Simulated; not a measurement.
# Br8Ta2, r2SCAN: a self-consistent calculation at fixed positions

Program: an electronic-structure code (development build), plane waves with its own PAW datasets. The cell is a known structure type with other elements put in, at an estimated volume, with no exact symmetry. It was generated, and needn't be a real material.

## Input

Lengths are in Å, energies in eV and positions fractional. Keys for the starting density, mixing and convergence are left out.

```yaml
crystal:
  lattice:
    - [-0.17106646, 7.24008756, 0.04958904]
    - [6.35213933, -3.77025399, -0.06693007]
    - [-0.6206901, 3.58927895, -6.68141936]
  atoms:
    - { symbol: Br, position: [0.176769, 0.192809, 0.839451] }
    - { symbol: Br, position: [0.844501, 0.796167, 0.156215] }
    - { symbol: Br, position: [0.299301, 0.784271, 0.189123] }
    - { symbol: Br, position: [0.704249, 0.219078, 0.814543] }
    - { symbol: Br, position: [0.272151, 0.713256, 0.685132] }
    - { symbol: Br, position: [0.250466, 0.266466, 0.29932] }
    - { symbol: Br, position: [0.742184, 0.274023, 0.299454] }
    - { symbol: Br, position: [0.767388, 0.762615, 0.690611] }
    - { symbol: Ta, position: [0.238344, 0.973895, 0.020222] }
    - { symbol: Ta, position: [0.702672, 0.974706, 0.015035] }
kpoints:
  mp_grid: { grid: [3, 3, 3], shift: [0.0, 0.5, 0.0] }
magnetization:
  spin_polarized: false
scf:
  occupations: { method: gaussian, width: 0.1219 }
  lower_state_search: "off"
hamiltonian:
  pseudopotentials: { kind: paw }
  xc: r2scan
basis:
  ecutwfc: 500
```

## Result

- Free energy: -42239.8508 eV per cell, -4223.9851 eV per atom (its zero depends on the PAW datasets)
- Energy extrapolated to zero smearing: -42239.8508 eV per cell
- Valence electrons: 82
- k-points at the start of the run: 14
- Spin: not polarised

Electrons near each atom are the smooth valence density's integral over a sphere (radii in Å: Br 1.40, Ta 1.40). The spheres may overlap, only waves up to 11 Å⁻¹ are summed, and the values aren't ionic charges.

| Atom | Electrons |
|---|---|
| Br 1 | 6.14 |
| Br 2 | 6.38 |
| Br 3 | 6.37 |
| Br 4 | 6.10 |
| Br 5 | 6.07 |
| Br 6 | 6.10 |
| Br 7 | 6.08 |
| Br 8 | 6.12 |
| Ta 9 | 11.22 |
| Ta 10 | 11.12 |

Long-wave Fourier components of the smooth valence density, as its integral over the cell times exp(-iG·r), in electrons:

| h k l | d, Å | Re | Im |
|---|---|---|---|
| 0 0 1 | 6.709 | 24.5 | -2.51 |
| 0 1 0 | 6.245 | 24.7 | 3.25 |
| 1 -1 1 | 5.832 | -4.17 | -0.35 |
| 1 -1 0 | 5.716 | -2.20 | 0.15 |
| 1 0 0 | 5.679 | -0.46 | -0.82 |
| 1 0 1 | 5.481 | -2.41 | -0.24 |
| 0 1 -1 | 4.748 | 23.1 | 3.59 |
| 0 1 1 | 4.413 | 19.0 | 0.90 |
| 1 -1 2 | 3.711 | -0.17 | 0.17 |
| 1 0 -1 | 3.697 | 1.22 | -0.13 |
| 1 -1 -1 | 3.621 | 1.79 | -1.48 |
| 2 -1 1 | 3.617 | -14.9 | -2.34 |
| 1 -2 1 | 3.609 | -1.52 | 2.95 |
| 1 0 2 | 3.535 | -1.48 | -0.17 |

This state isn't known to be the ground state.
